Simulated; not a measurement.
# Nd2As2, a composed functional: a self-consistent calculation at fixed positions

Program: an electronic-structure code (development build), plane waves with its own PAW datasets. The cell is a known structure type with other elements put in, at an estimated volume. It was generated, and needn't be a real material.

## Input

Lengths are in Å, energies in eV and positions fractional. Keys for the starting density, mixing and convergence are left out.

```yaml
crystal:
  lattice:
    - [0.0, 2.965266, 2.965266]
    - [2.965266, 0.0, 2.965266]
    - [5.930532, 5.930532, 0.0]
  atoms:
    - { symbol: Nd, position: [0.0, 0.0, 0.0], spin: 3.0 }
    - { symbol: Nd, position: [0.0, 0.0, 0.5], spin: -3.0 }
    - { symbol: As, position: [0.5, 0.5, 0.25] }
    - { symbol: As, position: [0.5, 0.5, 0.75] }
kpoints:
  mp_grid: { grid: [5, 5, 3], shift: [0.0, 0.0, 0.0] }
magnetization:
  spin_polarized: true
scf:
  occupations: { method: tetrahedron }
hamiltonian:
  pseudopotentials: { kind: paw }
  xc: { exchange: r2scan, correlation: pbe }
basis:
  ecutwfc: 500
```

## Result

- Free energy: -24423.9816 eV per cell, -6105.9954 eV per atom (its zero depends on the PAW datasets)
- Valence electrons: 58
- k-points at the start of the run: 38 (the crystal's symmetry wasn't imposed)
- Spin: collinear
- Total spin moment of the cell: about 0.0 μB

Electrons near each atom are the smooth valence density's integral over a sphere (radii in Å: Nd 1.40, As 1.40). The spheres may overlap, only waves up to 11 Å⁻¹ are summed, and the values aren't ionic charges. The spin moments are the program's own, from other spheres that don't overlap.

| Atom | Electrons | Spin moment, μB |
|---|---|---|
| Nd 1 | 11.45 | 3.07 |
| Nd 2 | 11.45 | -3.07 |
| As 3 | 14.35 | 0.00 |
| As 4 | 14.35 | 0.00 |

Long-wave Fourier components of the smooth valence density, as its integral over the cell times exp(-iG·r), in electrons:

| h k l | d, Å | Re | Im |
|---|---|---|---|
| 0 0 2 | 3.424 | -6.95 | 0.00 |
| 0 1 0 | 3.424 | -6.95 | 0.00 |
| 1 0 0 | 3.424 | -6.95 | 0.00 |
| 1 1 2 | 3.424 | -6.96 | 0.00 |
| 0 1 2 | 2.965 | 33.0 | 0.00 |
| 1 0 2 | 2.965 | 33.0 | 0.00 |
| 1 1 0 | 2.965 | 33.0 | 0.00 |
| 0 1 -2 | 2.097 | 22.0 | 0.00 |
| 1 0 -2 | 2.097 | 22.0 | 0.00 |
| 1 1 4 | 2.097 | 22.0 | 0.00 |
| 1 2 2 | 2.097 | 22.0 | 0.00 |
| 1 -1 0 | 2.097 | 22.0 | 0.00 |
| 2 1 2 | 2.097 | 22.0 | 0.00 |
| 0 1 4 | 1.788 | -7.87 | 0.00 |

This state isn't known to be the ground state. An open f shell has many self-consistent states, and a run often ends in a higher one.
